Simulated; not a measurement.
# Pr2Cu2, PBE with spin-orbit coupling: a self-consistent calculation at fixed positions

Program: an electronic-structure code (development build), plane waves with its own PAW datasets. The cell is a known structure type with other elements put in, then strained and with its atoms displaced. It was generated, and needn't be a real material.

## Input

Lengths are in Å, energies in eV and positions fractional. Keys for the starting density, mixing and convergence are left out.

```yaml
crystal:
  lattice:
    - [3.718408, -0.008734, -0.005347]
    - [1.871432, -5.26856, 0.008095]
    - [0.006314, 0.009083, -4.395019]
  atoms:
    - { symbol: Pr, position: [0.135127, 0.728611, 0.732265], spin: 2, spin_axis: [0.29859, -0.17301, 0.93857] }
    - { symbol: Pr, position: [0.865147, 0.262691, 0.228903], spin: 2, spin_axis: [0.29859, -0.17301, 0.93857] }
    - { symbol: Cu, position: [0.395614, 0.191724, 0.753643], spin: 1, spin_axis: [0.29859, -0.17301, 0.93857] }
    - { symbol: Cu, position: [0.596389, 0.827123, 0.226987], spin: 1, spin_axis: [0.29859, -0.17301, 0.93857] }
kpoints:
  mp_grid: { grid: [5, 4, 4], shift: [0.0, 0.5, 0.5] }
magnetization:
  noncollinear: true
  spin_orbit: true
scf:
  occupations: { method: cold, width: 0.1591 }
hamiltonian:
  pseudopotentials: { kind: paw_fr }
  xc: pbe
basis:
  ecutwfc: 420
```

## Result

- Free energy: -27133.2790 eV per cell, -6783.3198 eV per atom (its zero depends on the PAW datasets)
- Energy extrapolated to zero smearing: -27133.2765 eV per cell
- Valence electrons: 64
- k-points at the start of the run: 80
- Spin: spinor wavefunctions
- Total spin moment of the cell: about (0.0, 0.0, 4.8) μB

Electrons near each atom are the smooth valence density's integral over a sphere (radii in Å: Pr 1.40, Cu 1.40). The spheres may overlap, only waves up to 11 Å⁻¹ are summed, and the values aren't ionic charges. The spin moments are the program's own, under a smooth weight round each atom that overlaps its neighbours', so an atom can show some of a neighbour's spin and they needn't add up to the total.

| Atom | Electrons | Spin moment (x, y, z), μB |
|---|---|---|
| Pr 1 | 10.50 | 0.02, -0.02, 1.89 |
| Pr 2 | 10.54 | 0.01, -0.01, 1.88 |
| Cu 3 | 18.63 | 0.00, 0.00, 0.06 |
| Cu 4 | 18.61 | 0.00, 0.00, 0.06 |

Long-wave Fourier components of the smooth valence density, as its integral over the cell times exp(-iG·r), in electrons:

| h k l | d, Å | Re | Im |
|---|---|---|---|
| 0 1 0 | 5.264 | 12.2 | -0.91 |
| 0 0 1 | 4.395 | 2.97 | 0.19 |
| 1 1 0 | 3.511 | -17.8 | 1.18 |
| 1 0 0 | 3.501 | -16.0 | -0.64 |
| 0 1 -1 | 3.381 | -13.6 | 1.98 |
| 0 1 1 | 3.367 | 16.0 | -1.90 |
| 1 1 1 | 2.745 | -22.8 | -1.47 |
| 1 0 1 | 2.744 | 21.8 | 2.14 |
| 1 1 -1 | 2.741 | 18.8 | -1.80 |
| 1 0 -1 | 2.733 | -25.4 | 1.53 |
| 0 2 0 | 2.632 | -26.8 | 1.65 |
| 1 2 0 | 2.558 | -4.67 | -0.61 |
| 1 -1 0 | 2.546 | -1.66 | 0.66 |
| 0 2 -1 | 2.262 | -21.0 | 3.64 |

This state isn't known to be the ground state. An open f shell has many self-consistent states, and a run often ends in a higher one.
